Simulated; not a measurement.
# Pd2LaSi2, a composed functional: a self-consistent calculation at fixed positions

Program: an electronic-structure code (development build), plane waves with its own PAW datasets. The cell is a known structure type with other elements put in, at an estimated volume. It was generated, and needn't be a real material.

## Input

Lengths are in Å, energies in eV and positions fractional. Keys for the starting density, mixing and convergence are left out.

```yaml
crystal:
  lattice:
    - [0.0, 4.202542, 0.0]
    - [4.202542, 0.0, 0.0]
    - [2.101271, 2.101271, -4.976483]
  atoms:
    - { symbol: Pd, position: [0.75, 0.25, 0.5] }
    - { symbol: Pd, position: [0.25, 0.75, 0.5] }
    - { symbol: La, position: [0.0, 0.0, 0.0] }
    - { symbol: Si, position: [0.38, 0.38, 0.24] }
    - { symbol: Si, position: [0.62, 0.62, 0.76] }
kpoints:
  mp_grid: { grid: [3, 3, 2], shift: [0, 0, 0] }
magnetization:
  spin_polarized: false
scf:
  occupations: { method: gaussian, width: 0.1472 }
hamiltonian:
  pseudopotentials: { kind: paw }
  xc:
    exchange: pbe
    correlation: pbe
    exx: [{ coeff: 0.25, omega: 0.968 }, { coeff: 0.1 }]
basis:
  ecutwfc: 420
```

## Result

The hybrid ran on the mesh above. Its free energy and density were then corrected to a 5×5×4 mesh, by adding the change that a PBE run showed between the two meshes.

- Free energy: -21481.4523 eV per cell, -4296.2905 eV per atom (its zero depends on the PAW datasets)
- Valence electrons: 55
- k-points at the start of the run: 8
- Spin: not polarised

Electrons near each atom are the smooth valence density's integral over a sphere (radii in Å: Pd 1.40, La 1.40, Si 1.40). The spheres may overlap, only waves up to 11 Å⁻¹ are summed, and the values aren't ionic charges.

| Atom | Electrons |
|---|---|
| Pd 1 | 17.59 |
| Pd 2 | 17.59 |
| La 3 | 8.22 |
| Si 4 | 3.65 |
| Si 5 | 3.65 |

Long-wave Fourier components of the smooth valence density, as its integral over the cell times exp(-iG·r), in electrons:

| h k l | d, Å | Re | Im |
|---|---|---|---|
| 0 0 1 | 4.976 | -22.8 | 0.00 |
| 0 1 0 | 3.872 | 2.99 | 0.00 |
| 0 1 1 | 3.872 | 2.99 | 0.00 |
| 1 0 0 | 3.872 | 2.99 | 0.00 |
| 1 0 1 | 3.872 | 2.99 | 0.00 |
| 1 1 1 | 2.972 | -17.3 | 0.00 |
| 1 -1 0 | 2.972 | -17.3 | 0.00 |
| 0 1 2 | 2.604 | 3.77 | 0.00 |
| 0 1 -1 | 2.604 | 3.77 | 0.00 |
| 1 0 2 | 2.604 | 3.77 | 0.00 |
| 1 0 -1 | 2.604 | 3.77 | 0.00 |
| 1 1 0 | 2.551 | 23.1 | 0.00 |
| 1 1 2 | 2.551 | 23.0 | 0.00 |
| 1 -1 1 | 2.551 | 23.1 | 0.00 |

This state isn't known to be the ground state.
